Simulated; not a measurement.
# F6CrHg, LDA: a self-consistent calculation at fixed positions

Program: an electronic-structure code (development build), plane waves with its own PAW datasets. The cell is a slab in vacuum. It was generated, and needn't be a real material.

## Input

Lengths are in Å, energies in eV and positions fractional. Keys for the starting density, mixing and convergence are left out.

```yaml
crystal:
  lattice:
    - [5.062, 0.0, 0.0]
    - [-2.528416, -4.384012, 0.0]
    - [0.0, 0.0, 20.68926553]
  atoms:
    - { symbol: F, position: [0.357111, 0.929062, 0.58735401] }
    - { symbol: F, position: [0.667928, 0.631, 0.58915893] }
    - { symbol: F, position: [0.064899, 0.322659, 0.58753884] }
    - { symbol: F, position: [0.029734, 0.649071, 0.45837021] }
    - { symbol: F, position: [0.723122, 0.967468, 0.45784404] }
    - { symbol: F, position: [0.337285, 0.264933, 0.45848803] }
    - { symbol: Cr, position: [0.023712, 0.958296, 0.41084107] }
    - { symbol: Hg, position: [0.695663, 0.288568, 0.52331435] }
kpoints:
  mp_grid: { grid: [4, 4, 1], shift: [0.0, 0.0, 0.0] }
magnetization:
  spin_polarized: true
scf:
  occupations: { method: cold, width: 0.2921 }
hamiltonian:
  pseudopotentials: { kind: paw }
  xc: lda
efield:
  axis: 3
  dipole_correction: true
basis:
  ecutwfc: 420
```

## Result

- Free energy: -21596.8751 eV per cell, -2699.6094 eV per atom (its zero depends on the PAW datasets)
- Energy extrapolated to zero smearing: -21596.8838 eV per cell
- Valence electrons: 76
- k-points at the start of the run: 10
- Spin: collinear
- Total spin moment of the cell: about 2.0 μB

Electrons near each atom are the smooth valence density's integral over a sphere (radii in Å: F 0.96, Cr 1.40, Hg 1.40). The spheres may overlap, only waves up to 11 Å⁻¹ are summed, and the values aren't ionic charges. The spin moments are the program's own, from other spheres that don't overlap.

| Atom | Electrons | Spin moment, μB |
|---|---|---|
| F 1 | 6.42 | -0.48 |
| F 2 | 6.40 | -0.52 |
| F 3 | 6.42 | -0.50 |
| F 4 | 6.66 | 0.01 |
| F 5 | 6.68 | 0.01 |
| F 6 | 6.66 | 0.01 |
| Cr 7 | 13.80 | 2.51 |
| Hg 8 | 18.44 | -0.16 |

Long-wave Fourier components of the smooth valence density, as its integral over the cell times exp(-iG·r), in electrons:

| h k l | d, Å | Re | Im |
|---|---|---|---|
| 0 0 1 | 20.689 | -69.2 | 1.32 |
| 0 0 2 | 10.345 | 51.1 | -1.80 |
| 0 0 3 | 6.896 | -27.3 | 0.85 |
| 0 0 4 | 5.172 | 4.71 | 1.57 |
| 1 0 0 | 4.385 | 6.38 | 10.7 |
| 0 1 0 | 4.384 | 7.45 | -10.4 |
| 1 -1 0 | 4.383 | -1.35 | -11.7 |
| 1 0 1 | 4.290 | -6.96 | -18.6 |
| 1 0 -1 | 4.290 | -2.77 | -3.27 |
| 0 1 1 | 4.289 | -3.17 | 3.47 |
| 0 1 -1 | 4.289 | -8.79 | 18.3 |
| 1 -1 1 | 4.288 | 0.49 | 3.67 |
| 1 -1 -1 | 4.288 | 5.16 | 18.5 |
| 0 0 5 | 4.138 | 11.3 | -4.78 |

This state isn't known to be the ground state.
